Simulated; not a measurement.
# K4Ni4O4, r2SCAN +U: a self-consistent calculation at fixed positions

Program: an electronic-structure code (development build), plane waves with its own PAW datasets. The cell is a known structure type with other elements put in, at an estimated volume. It was generated, and needn't be a real material.

## Input

Lengths are in Å, energies in eV and positions fractional. Keys for the starting density, mixing and convergence are left out.

```yaml
crystal:
  lattice:
    - [0.0, 0.0, 5.40095546]
    - [4.64144589, -4.64144589, 2.70047723]
    - [4.64144589, 4.64144589, -2.70047723]
  atoms:
    - { symbol: K, position: [0.7484, 0.187, 0.187] }
    - { symbol: K, position: [0.0646, 0.187, 0.813] }
    - { symbol: K, position: [0.7484, 0.813, 0.813] }
    - { symbol: K, position: [0.4386, 0.813, 0.187] }
    - { symbol: Ni, position: [0.1103, 0.5, 0.2206] }
    - { symbol: Ni, position: [0.3897, 0.2206, 0.5] }
    - { symbol: Ni, position: [0.3897, 0.5, 0.7794] }
    - { symbol: Ni, position: [0.1103, 0.7794, 0.5] }
    - { symbol: O, position: [0.2258, 0.778, 0.778] }
    - { symbol: O, position: [0.9962, 0.778, 0.222] }
    - { symbol: O, position: [0.2258, 0.222, 0.222] }
    - { symbol: O, position: [0.5522, 0.222, 0.778] }
kpoints:
  mp_grid: { grid: [4, 3, 3], shift: [0.5, 0.0, 0.0] }
magnetization:
  spin_polarized: false
scf:
  occupations: { method: gaussian, width: 0.0279 }
  lower_state_search: "off"
hamiltonian:
  pseudopotentials: { kind: paw }
  xc: r2scan
  hubbard:
    projectors: all-electron-ortho-atomic
    sites: [{ species: Ni, l: d, u_eff: 2.12 }]
basis:
  ecutwfc: 500
```

## Result

- Free energy: -31821.3562 eV per cell, -2651.7797 eV per atom (its zero depends on the PAW datasets)
- Energy extrapolated to zero smearing: -31821.3546 eV per cell
- Valence electrons: 132
- k-points at the start of the run: 12
- Spin: not polarised

Electrons near each atom are the smooth valence density's integral over a sphere (radii in Å: K 1.40, Ni 1.38, O 0.95). The spheres may overlap, only waves up to 11 Å⁻¹ are summed, and the values aren't ionic charges.

| Atom | Electrons |
|---|---|
| K 1 | 7.86 |
| K 2 | 7.86 |
| K 3 | 7.86 |
| K 4 | 7.86 |
| Ni 5 | 18.04 |
| Ni 6 | 18.04 |
| Ni 7 | 18.04 |
| Ni 8 | 18.04 |
| O 9 | 5.69 |
| O 10 | 5.69 |
| O 11 | 5.69 |
| O 12 | 5.69 |

Eigenvalues of the Hubbard occupation matrices (for one spin):

- Ni 5 3d: 0.64 0.85 0.95 0.98 0.98
- Ni 6 3d: 0.64 0.85 0.95 0.98 0.98
- Ni 7 3d: 0.64 0.85 0.95 0.98 0.98
- Ni 8 3d: 0.64 0.85 0.95 0.98 0.98

Long-wave Fourier components of the smooth valence density, as its integral over the cell times exp(-iG·r), in electrons:

| h k l | d, Å | Re | Im |
|---|---|---|---|
| 0 0 1 | 6.564 | -11.6 | 0.00 |
| 0 1 0 | 6.564 | -11.6 | 0.00 |
| 1 0 0 | 4.668 | 1.78 | -41.1 |
| 1 0 -1 | 4.668 | 1.78 | 41.1 |
| 1 1 0 | 4.668 | 1.78 | 41.1 |
| 1 1 -1 | 4.668 | 1.78 | -41.1 |
| 0 1 1 | 4.641 | -7.00 | 0.00 |
| 0 1 -1 | 4.641 | -7.00 | 0.00 |
| 1 0 1 | 3.292 | -1.04 | -5.16 |
| 1 0 -2 | 3.292 | -1.04 | 5.16 |
| 1 1 1 | 3.292 | -1.04 | 5.16 |
| 1 1 -2 | 3.292 | -1.04 | -5.16 |
| 1 -1 0 | 3.292 | -1.04 | -5.16 |
| 1 -1 -1 | 3.292 | -1.04 | 5.16 |

This state isn't known to be the ground state.
